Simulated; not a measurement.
# Gd3S3I3, PBE: a self-consistent calculation at fixed positions

Program: an electronic-structure code (development build), plane waves with its own PAW datasets. The cell is a slab in vacuum. It was generated, and needn't be a real material.

## Input

Lengths are in Å, energies in eV and positions fractional. Keys for the starting density, mixing and convergence are left out.

```yaml
crystal:
  lattice:
    - [10.88234, 0.0, 0.0]
    - [5.443357, -9.419593, 0.0]
    - [0.0, 0.0, 16.911508]
  atoms:
    - { symbol: Gd, position: [0.376443, 0.794837, 0.193729] }
    - { symbol: Gd, position: [0.825659, 0.356479, 0.178924] }
    - { symbol: Gd, position: [0.838386, 0.835902, 0.201379] }
    - { symbol: S, position: [0.205636, 0.148781, 0.182129] }
    - { symbol: S, position: [0.640599, 0.127002, 0.187388] }
    - { symbol: S, position: [0.196376, 0.621417, 0.19699] }
    - { symbol: I, position: [0.969035, 0.536264, 0.042323] }
    - { symbol: I, position: [0.47234, 0.005861, 0.064718] }
    - { symbol: I, position: [0.498604, 0.521587, 0.062648] }
kpoints:
  mp_grid: { grid: [2, 2, 1], shift: [0.0, 0.0, 0.0] }
magnetization:
  spin_polarized: false
scf:
  occupations: { method: fermi_dirac, width: 0.0122 }
  lower_state_search: "off"
hamiltonian:
  pseudopotentials: { kind: paw }
  xc: pbe
basis:
  ecutwfc: 420
```

## Result

- Free energy: -53219.0330 eV per cell, -5913.2259 eV per atom (its zero depends on the PAW datasets)
- Energy extrapolated to zero smearing: -53219.0212 eV per cell
- Valence electrons: 123
- k-points at the start of the run: 4
- Spin: not polarised

Electrons near each atom are the smooth valence density's integral over a sphere (radii in Å: Gd 1.40, S 1.32, I 1.40). The spheres may overlap, only waves up to 11 Å⁻¹ are summed, and the values aren't ionic charges.

| Atom | Electrons |
|---|---|
| Gd 1 | 15.65 |
| Gd 2 | 15.65 |
| Gd 3 | 15.68 |
| S 4 | 4.93 |
| S 5 | 5.02 |
| S 6 | 4.95 |
| I 7 | 15.00 |
| I 8 | 14.93 |
| I 9 | 15.01 |

Long-wave Fourier components of the smooth valence density, as the integral over the cell of the density times exp(-iG·r), in electrons:

| h k l | d, Å | Re | Im |
|---|---|---|---|
| 0 0 1 | 16.912 | 72.8 | -82.5 |
| 1 1 0 | 9.424 | -9.46 | -11.8 |
| 1 0 0 | 9.422 | -11.8 | 10.5 |
| 0 1 0 | 9.420 | -9.54 | 17.4 |
| 0 0 2 | 8.456 | -12.0 | -75.1 |
| 1 1 1 | 8.232 | -20.3 | -10.0 |
| 1 1 -1 | 8.232 | -4.22 | -6.91 |
| 1 0 1 | 8.231 | -3.38 | 8.86 |
| 1 0 -1 | 8.231 | -21.1 | 0.30 |
| 0 1 1 | 8.229 | -0.20 | 4.89 |
| 0 1 -1 | 8.229 | -27.2 | 9.16 |
| 1 1 2 | 6.294 | -27.4 | 3.27 |
| 1 1 -2 | 6.294 | -5.46 | -2.44 |
| 1 0 2 | 6.293 | -3.86 | 5.32 |

This state isn't known to be the ground state. Spin polarisation was switched off, and a magnetic state may lie much lower.
